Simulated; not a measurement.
# LuCd, a composed functional: a self-consistent calculation at fixed positions

Program: an electronic-structure code (development build), plane waves with its own PAW datasets. The cell is a known structure type with other elements put in, at an estimated volume. It was generated, and needn't be a real material.

## Input

Lengths are in Å, energies in eV and positions fractional. Keys for the starting density, mixing and convergence are left out.

```yaml
crystal:
  lattice:
    - [3.682972, 0.0, 0.0]
    - [0.0, 3.682972, 0.0]
    - [0.0, 0.0, 3.682972]
  atoms:
    - { symbol: Lu, position: [0.5, 0.5, 0.5] }
    - { symbol: Cd, position: [0.0, 0.0, 0.0] }
kpoints:
  mp_grid: { grid: [5, 5, 5], shift: [0.5, 0.5, 0.5] }
magnetization:
  spin_polarized: false
scf:
  occupations: { method: fermi_dirac }
  lower_state_search: "off"
hamiltonian:
  pseudopotentials: { kind: paw }
  xc: { exchange: { rpbe: 0.87, b88: 0.13 }, correlation: pbe }
basis:
  ecutwfc: 420
```

## Result

- Free energy: -23012.2732 eV per cell, -11506.1366 eV per atom (its zero depends on the PAW datasets)
- Energy extrapolated to zero smearing: -23012.2492 eV per cell
- Valence electrons: 45
- k-points at the start of the run: 10
- Spin: not polarised

Electrons near each atom are the smooth valence density's integral over a sphere (radii in Å: Lu 1.40, Cd 1.40). The spheres may overlap, only waves up to 11 Å⁻¹ are summed, and the values aren't ionic charges.

| Atom | Electrons |
|---|---|
| Lu 1 | 22.76 |
| Cd 2 | 18.84 |

Long-wave Fourier components of the smooth valence density, as its integral over the cell times exp(-iG·r), in electrons:

| h k l | d, Å | Re | Im |
|---|---|---|---|
| 0 0 1 | 3.683 | -3.79 | 0.00 |
| 0 1 0 | 3.683 | -3.79 | 0.00 |
| 1 0 0 | 3.683 | -3.79 | 0.00 |
| 0 1 1 | 2.604 | 27.7 | 0.00 |
| 0 1 -1 | 2.604 | 27.7 | 0.00 |
| 1 0 1 | 2.604 | 27.7 | 0.00 |
| 1 0 -1 | 2.604 | 27.7 | 0.00 |
| 1 1 0 | 2.604 | 27.7 | 0.00 |
| 1 -1 0 | 2.604 | 27.7 | 0.00 |
| 1 1 1 | 2.126 | -3.57 | 0.00 |
| 1 1 -1 | 2.126 | -3.57 | 0.00 |
| 1 -1 1 | 2.126 | -3.57 | 0.00 |
| 1 -1 -1 | 2.126 | -3.57 | 0.00 |
| 0 0 2 | 1.841 | 19.7 | 0.00 |

This state isn't known to be the ground state.
